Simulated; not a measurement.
# Ho4O4Cl4, PBE: a self-consistent calculation at fixed positions

Program: an electronic-structure code (development build), plane waves with its own PAW datasets. The cell is strained, with displaced atoms. It was generated, and needn't be a real material.

## Input

Lengths are in Å, energies in eV and positions fractional. Keys for the starting density, mixing and convergence are left out.

```yaml
crystal:
  lattice:
    - [3.963884, 0.067041, -6.641904]
    - [-0.056662, 3.978331, -0.072944]
    - [4.061167, -0.180365, 6.699268]
  atoms:
    - { symbol: Ho, position: [0.405499, 0.478665, 0.570498] }
    - { symbol: Ho, position: [0.897684, 0.507352, 0.082085] }
    - { symbol: Ho, position: [0.344536, 0.007093, 0.150055] }
    - { symbol: Ho, position: [0.842525, 0.993713, 0.66556] }
    - { symbol: O, position: [0.011505, 0.977691, 0.001089] }
    - { symbol: O, position: [0.486824, 0.964401, 0.484091] }
    - { symbol: O, position: [0.247064, 0.494282, 0.255473] }
    - { symbol: O, position: [0.754688, 0.503841, 0.748564] }
    - { symbol: Cl, position: [0.191471, 0.493759, 0.832684] }
    - { symbol: Cl, position: [0.711251, 0.493488, 0.318587] }
    - { symbol: Cl, position: [0.068156, 0.015851, 0.451501] }
    - { symbol: Cl, position: [0.568072, 0.016026, 0.924242] }
kpoints:
  mp_grid: { grid: [3, 5, 3], shift: [0.5, 0.5, 0.5] }
magnetization:
  spin_polarized: false
scf:
  occupations: { method: fermi_dirac }
  lower_state_search: "off"
hamiltonian:
  pseudopotentials: { kind: paw }
  xc: pbe
basis:
  ecutwfc: 420
```

## Result

- Free energy: -51877.0802 eV per cell, -4323.0900 eV per atom (its zero depends on the PAW datasets)
- Energy extrapolated to zero smearing: -51875.7291 eV per cell
- Valence electrons: 136
- k-points at the start of the run: 23
- Spin: not polarised

Electrons near each atom are the smooth valence density's integral over a sphere (radii in Å: Ho 1.40, O 0.95, Cl 1.28). The spheres may overlap, only waves up to 11 Å⁻¹ are summed, and the values aren't ionic charges.

| Atom | Electrons |
|---|---|
| Ho 1 | 18.92 |
| Ho 2 | 18.83 |
| Ho 3 | 18.84 |
| Ho 4 | 18.86 |
| O 5 | 5.63 |
| O 6 | 5.64 |
| O 7 | 5.63 |
| O 8 | 5.65 |
| Cl 9 | 6.25 |
| Cl 10 | 6.25 |
| Cl 11 | 6.24 |
| Cl 12 | 6.25 |

Long-wave Fourier components of the smooth valence density, as its integral over the cell times exp(-iG·r), in electrons:

| h k l | d, Å | Re | Im |
|---|---|---|---|
| 0 0 1 | 6.916 | 0.75 | -0.09 |
| 1 0 0 | 6.833 | 0.30 | 0.20 |
| 1 0 -1 | 6.667 | 37.7 | -1.16 |
| 1 0 1 | 4.011 | -0.48 | 4.13 |
| 0 1 0 | 3.975 | -0.08 | -0.99 |
| 1 0 -2 | 3.910 | -3.23 | -3.75 |
| 2 0 -1 | 3.865 | -3.10 | -1.19 |
| 0 1 -1 | 3.512 | 1.26 | -0.80 |
| 1 1 -1 | 3.470 | -0.26 | -39.8 |
| 0 0 2 | 3.458 | 6.10 | -37.0 |
| 1 -1 0 | 3.444 | 2.20 | -3.93 |
| 1 1 0 | 3.428 | -3.16 | 0.96 |
| 2 0 0 | 3.416 | -3.13 | 43.8 |
| 0 1 1 | 3.384 | 1.28 | 3.36 |

This state isn't known to be the ground state.
